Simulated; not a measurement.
# Si6V2, PBE: a self-consistent calculation at fixed positions

Program: an electronic-structure code (development build), plane waves with its own PAW datasets. The cell is a known structure type with other elements put in, at an estimated volume. It was generated, and needn't be a real material.

## Input

Lengths are in Å, energies in eV and positions fractional. Keys for the starting density, mixing and convergence are left out.

```yaml
crystal:
  lattice:
    - [4.614582, 0.0, 0.0]
    - [0.0, 4.614582, 0.0]
    - [0.0, 0.0, 4.614582]
  atoms:
    - { symbol: Si, position: [0.25, 0.0, 0.5] }
    - { symbol: Si, position: [0.5, 0.75, 0.0] }
    - { symbol: Si, position: [0.75, 0.0, 0.5] }
    - { symbol: Si, position: [0.5, 0.25, 0.0] }
    - { symbol: Si, position: [0.0, 0.5, 0.75] }
    - { symbol: Si, position: [0.0, 0.5, 0.25] }
    - { symbol: V, position: [0.0, 0.0, 0.0] }
    - { symbol: V, position: [0.5, 0.5, 0.5] }
kpoints:
  mp_grid: { grid: [4, 4, 4], shift: [0.5, 0.5, 0.5] }
magnetization:
  spin_polarized: false
scf:
  occupations: { method: fermi_dirac }
  lower_state_search: "off"
hamiltonian:
  pseudopotentials: { kind: paw }
  xc: pbe
basis:
  ecutwfc: 420
```

## Result

- Free energy: -9638.7857 eV per cell, -1204.8482 eV per atom (its zero depends on the PAW datasets)
- Energy extrapolated to zero smearing: -9638.6257 eV per cell
- Valence electrons: 50
- k-points at the start of the run: 4
- Spin: not polarised

Electrons near each atom are the smooth valence density's integral over a sphere (radii in Å: Si 1.40, V 1.40). The spheres may overlap, only waves up to 11 Å⁻¹ are summed, and the values aren't ionic charges.

| Atom | Electrons |
|---|---|
| Si 1 | 3.88 |
| Si 2 | 3.88 |
| Si 3 | 3.88 |
| Si 4 | 3.88 |
| Si 5 | 3.88 |
| Si 6 | 3.88 |
| V 7 | 12.82 |
| V 8 | 12.82 |

Long-wave Fourier components of the smooth valence density, as its integral over the cell times exp(-iG·r), in electrons:

| h k l | d, Å | Re | Im |
|---|---|---|---|
| 0 1 1 | 3.263 | 15.2 | 0.00 |
| 0 1 -1 | 3.263 | 15.2 | 0.00 |
| 1 0 1 | 3.263 | 15.2 | 0.00 |
| 1 0 -1 | 3.263 | 15.2 | 0.00 |
| 1 1 0 | 3.263 | 15.2 | 0.00 |
| 1 -1 0 | 3.263 | 15.2 | 0.00 |
| 0 0 2 | 2.307 | 14.1 | 0.00 |
| 0 2 0 | 2.307 | 14.1 | 0.00 |
| 2 0 0 | 2.307 | 14.1 | 0.00 |
| 0 1 2 | 2.064 | 0.35 | 0.00 |
| 0 1 -2 | 2.064 | 0.35 | 0.00 |
| 0 2 1 | 2.064 | -0.35 | 0.00 |
| 0 2 -1 | 2.064 | -0.35 | 0.00 |
| 1 0 2 | 2.064 | -0.35 | 0.00 |

This state isn't known to be the ground state.
